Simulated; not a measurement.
# Zr4S8, a composed functional: a self-consistent calculation at fixed positions

Program: an electronic-structure code (development build), plane waves with its own PAW datasets. The cell is a known structure type with other elements put in, then strained and with its atoms displaced. It was generated, and needn't be a real material.

## Input

Lengths are in Å, energies in eV and positions fractional. Keys for the starting density, mixing and convergence are left out.

```yaml
crystal:
  lattice:
    - [6.285727, -0.128237, -0.003435]
    - [-0.1298, 6.668593, 0.256574]
    - [-1.047513, 0.279812, 6.491248]
  atoms:
    - { symbol: Zr, position: [0.270921, 0.044599, 0.208211] }
    - { symbol: Zr, position: [0.720493, 0.545542, 0.284212] }
    - { symbol: Zr, position: [0.725829, 0.962048, 0.791352] }
    - { symbol: Zr, position: [0.276206, 0.455199, 0.710871] }
    - { symbol: S, position: [0.073345, 0.338201, 0.343702] }
    - { symbol: S, position: [0.932523, 0.842499, 0.159531] }
    - { symbol: S, position: [0.934877, 0.655584, 0.655139] }
    - { symbol: S, position: [0.070401, 0.160403, 0.844942] }
    - { symbol: S, position: [0.455444, 0.753695, 0.480024] }
    - { symbol: S, position: [0.541696, 0.249436, 0.022578] }
    - { symbol: S, position: [0.550758, 0.238484, 0.526374] }
    - { symbol: S, position: [0.455408, 0.743525, 0.978575] }
kpoints:
  mp_grid: { grid: [3, 3, 3], shift: [0.0, 0.5, 0.5] }
magnetization:
  spin_polarized: false
scf:
  occupations: { method: fermi_dirac }
  lower_state_search: "off"
hamiltonian:
  pseudopotentials: { kind: paw }
  xc: { exchange: { slater: 0.22, b88: 0.78 }, correlation: lyp }
basis:
  ecutwfc: 420
```

## Result

- Free energy: -23818.4226 eV per cell, -1984.8686 eV per atom (its zero depends on the PAW datasets)
- Energy extrapolated to zero smearing: -23818.4216 eV per cell
- Valence electrons: 96
- k-points at the start of the run: 14
- Spin: not polarised

Electrons near each atom are the smooth valence density's integral over a sphere (radii in Å: Zr 1.40, S 1.32). The spheres may overlap, only waves up to 11 Å⁻¹ are summed, and the values aren't ionic charges.

| Atom | Electrons |
|---|---|
| Zr 1 | 9.91 |
| Zr 2 | 9.83 |
| Zr 3 | 9.88 |
| Zr 4 | 9.87 |
| S 5 | 5.34 |
| S 6 | 5.47 |
| S 7 | 5.33 |
| S 8 | 5.48 |
| S 9 | 5.36 |
| S 10 | 5.39 |
| S 11 | 5.38 |
| S 12 | 5.37 |

Long-wave Fourier components of the smooth valence density, as its integral over the cell times exp(-iG·r), in electrons:

| h k l | d, Å | Re | Im |
|---|---|---|---|
| 0 1 0 | 6.649 | 0.39 | -0.51 |
| 0 0 1 | 6.476 | 0.50 | 0.01 |
| 1 0 0 | 6.203 | -7.01 | -0.30 |
| 1 0 -1 | 4.881 | -0.08 | 0.16 |
| 0 1 1 | 4.832 | 13.4 | -0.22 |
| 1 -1 0 | 4.598 | 10.3 | 0.38 |
| 1 1 0 | 4.476 | -9.68 | 0.17 |
| 0 1 -1 | 4.468 | 11.8 | -0.08 |
| 1 0 1 | 4.163 | -0.09 | -0.11 |
| 1 -1 -1 | 4.094 | 29.2 | 0.80 |
| 1 1 -1 | 3.792 | 27.4 | -0.28 |
| 1 1 1 | 3.581 | -20.2 | -0.27 |
| 1 -1 1 | 3.479 | -19.0 | -1.22 |
| 0 2 0 | 3.325 | 4.43 | -1.20 |

This state isn't known to be the ground state.
